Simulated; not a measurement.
# ZnAl2Se3B, RPBE: a self-consistent calculation at fixed positions

Program: an electronic-structure code (development build), plane waves with its own PAW datasets. The cell is a crystal's, with a point defect. It was generated, and needn't be a real material.

## Input

Lengths are in Å, energies in eV and positions fractional. Keys for the starting density, mixing and convergence are left out.

```yaml
crystal:
  lattice:
    - [-0.028207, 5.395819, -0.029176]
    - [5.370509, -0.028207, 0.015061]
    - [2.656235, 2.712701, -5.368356]
  atoms:
    - { symbol: Zn, position: [0.012561, 0.999202, 0.010701] }
    - { symbol: Al, position: [0.760294, 0.256776, 0.490442] }
    - { symbol: Se, position: [0.386924, 0.402087, 0.727953] }
    - { symbol: B, position: [0.610524, 0.123617, 0.262665] }
    - { symbol: Se, position: [0.879138, 0.859118, 0.750395] }
    - { symbol: Se, position: [0.118577, 0.619506, 0.263386] }
    - { symbol: Al, position: [0.500603, 0.497916, 0.993915] }
kpoints:
  mp_grid: { grid: [4, 4, 4], shift: [0.5, 0.0, 0.5] }
magnetization:
  spin_polarized: false
scf:
  occupations: { method: fermi_dirac, width: 0.044 }
  lower_state_search: "off"
hamiltonian:
  pseudopotentials: { kind: paw }
  xc: rpbe
total_charge: 1
basis:
  ecutwfc: 420
```

## Result

- Free energy: -20993.5569 eV per cell, -2999.0796 eV per atom (its zero depends on the PAW datasets)
- Energy extrapolated to zero smearing: -20993.5455 eV per cell
- Valence electrons: 68
- k-points at the start of the run: 32
- Spin: not polarised

Electrons near each atom are the smooth valence density's integral over a sphere (radii in Å: Zn 1.40, Al 1.40, Se 1.40, B 1.15). The spheres may overlap, only waves up to 11 Å⁻¹ are summed, and the values aren't ionic charges.

| Atom | Electrons |
|---|---|
| Zn 1 | 11.31 |
| Al 2 | 2.34 |
| Se 3 | 15.16 |
| B 4 | 2.16 |
| Se 5 | 15.12 |
| Se 6 | 15.21 |
| Al 7 | 2.29 |

Long-wave Fourier components of the smooth valence density, as its integral over the cell times exp(-iG·r), in electrons:

| h k l | d, Å | Re | Im |
|---|---|---|---|
| 0 0 1 | 5.361 | 7.19 | 10.9 |
| 1 0 1 | 4.840 | 0.85 | -9.81 |
| 0 1 0 | 4.812 | -2.30 | 8.97 |
| 1 0 0 | 4.799 | 16.6 | -6.62 |
| 0 1 1 | 4.791 | 15.9 | 7.18 |
| 1 -1 0 | 3.826 | 19.9 | -1.38 |
| 1 1 1 | 3.787 | -1.36 | -0.89 |
| 1 -1 1 | 3.131 | 9.27 | 33.2 |
| 1 1 2 | 3.098 | 9.36 | -36.2 |
| 1 -1 -1 | 3.098 | 8.96 | -34.8 |
| 1 1 0 | 3.087 | 10.5 | 33.8 |
| 1 0 2 | 2.994 | -0.20 | 8.02 |
| 0 1 -1 | 2.983 | 5.60 | -3.83 |
| 0 1 2 | 2.968 | 13.7 | -9.06 |

This state isn't known to be the ground state.
